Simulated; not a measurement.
# K2F7Rh, r2SCAN: a self-consistent calculation at fixed positions

Program: an electronic-structure code (development build), plane waves with its own PAW datasets. The cell is a known structure type with other elements put in, then strained and with its atoms displaced. It was generated, and needn't be a real material.

## Input

Lengths are in Å, energies in eV and positions fractional. Keys for the starting density, mixing and convergence are left out.

```yaml
crystal:
  lattice:
    - [0.064113, 4.022214, 4.016147]
    - [3.99305, 0.132285, 3.947974]
    - [4.079835, 4.040826, 0.0455]
  atoms:
    - { symbol: K, position: [0.24361, 0.249545, 0.258294] }
    - { symbol: K, position: [0.753995, 0.758444, 0.748044] }
    - { symbol: F, position: [0.765877, 0.245114, 0.229649] }
    - { symbol: F, position: [0.263141, 0.739861, 0.241899] }
    - { symbol: F, position: [0.252237, 0.737369, 0.780851] }
    - { symbol: F, position: [0.762017, 0.243204, 0.776193] }
    - { symbol: F, position: [0.240009, 0.241695, 0.753512] }
    - { symbol: F, position: [0.760843, 0.758818, 0.253549] }
    - { symbol: Rh, position: [0.990403, 0.976935, 0.012925] }
    - { symbol: F, position: [0.520618, 0.495708, 0.507223] }
kpoints:
  mp_grid: { grid: [4, 4, 4], shift: [0.5, 0.0, 0.0] }
magnetization:
  spin_polarized: false
scf:
  occupations: { method: fermi_dirac }
  lower_state_search: "off"
hamiltonian:
  pseudopotentials: { kind: paw }
  xc: r2scan
basis:
  ecutwfc: 500
```

## Result

- Free energy: -15166.6851 eV per cell, -1516.6685 eV per atom (its zero depends on the PAW datasets)
- Energy extrapolated to zero smearing: -15166.5243 eV per cell
- Valence electrons: 84
- k-points at the start of the run: 32
- Spin: not polarised

Electrons near each atom are the smooth valence density's integral over a sphere (radii in Å: K 1.40, F 0.96, Rh 1.40). The spheres may overlap, only waves up to 11 Å⁻¹ are summed, and the values aren't ionic charges.

| Atom | Electrons |
|---|---|
| K 1 | 7.85 |
| K 2 | 7.84 |
| F 3 | 6.71 |
| F 4 | 6.68 |
| F 5 | 6.73 |
| F 6 | 6.75 |
| F 7 | 6.69 |
| F 8 | 6.79 |
| Rh 9 | 17.28 |
| F 10 | 6.51 |

Long-wave Fourier components of the smooth valence density, as its integral over the cell times exp(-iG·r), in electrons:

| h k l | d, Å | Re | Im |
|---|---|---|---|
| 1 1 1 | 4.684 | 10.9 | 2.24 |
| 0 0 1 | 4.612 | 9.99 | -0.91 |
| 1 0 0 | 4.585 | 8.82 | 1.48 |
| 0 1 0 | 4.480 | 7.41 | 1.62 |
| 0 1 1 | 4.002 | 18.4 | 0.65 |
| 1 0 1 | 3.962 | 18.3 | -0.91 |
| 1 1 0 | 3.958 | 18.2 | 1.84 |
| 1 1 2 | 2.871 | 14.9 | 0.50 |
| 2 1 1 | 2.841 | 14.1 | 1.14 |
| 1 0 -1 | 2.823 | 14.1 | 1.03 |
| 1 2 1 | 2.805 | 13.6 | 1.19 |
| 1 -1 0 | 2.764 | 13.8 | 1.21 |
| 0 1 -1 | 2.761 | 13.4 | 2.07 |
| 1 2 2 | 2.436 | 5.64 | 2.13 |

This state isn't known to be the ground state.
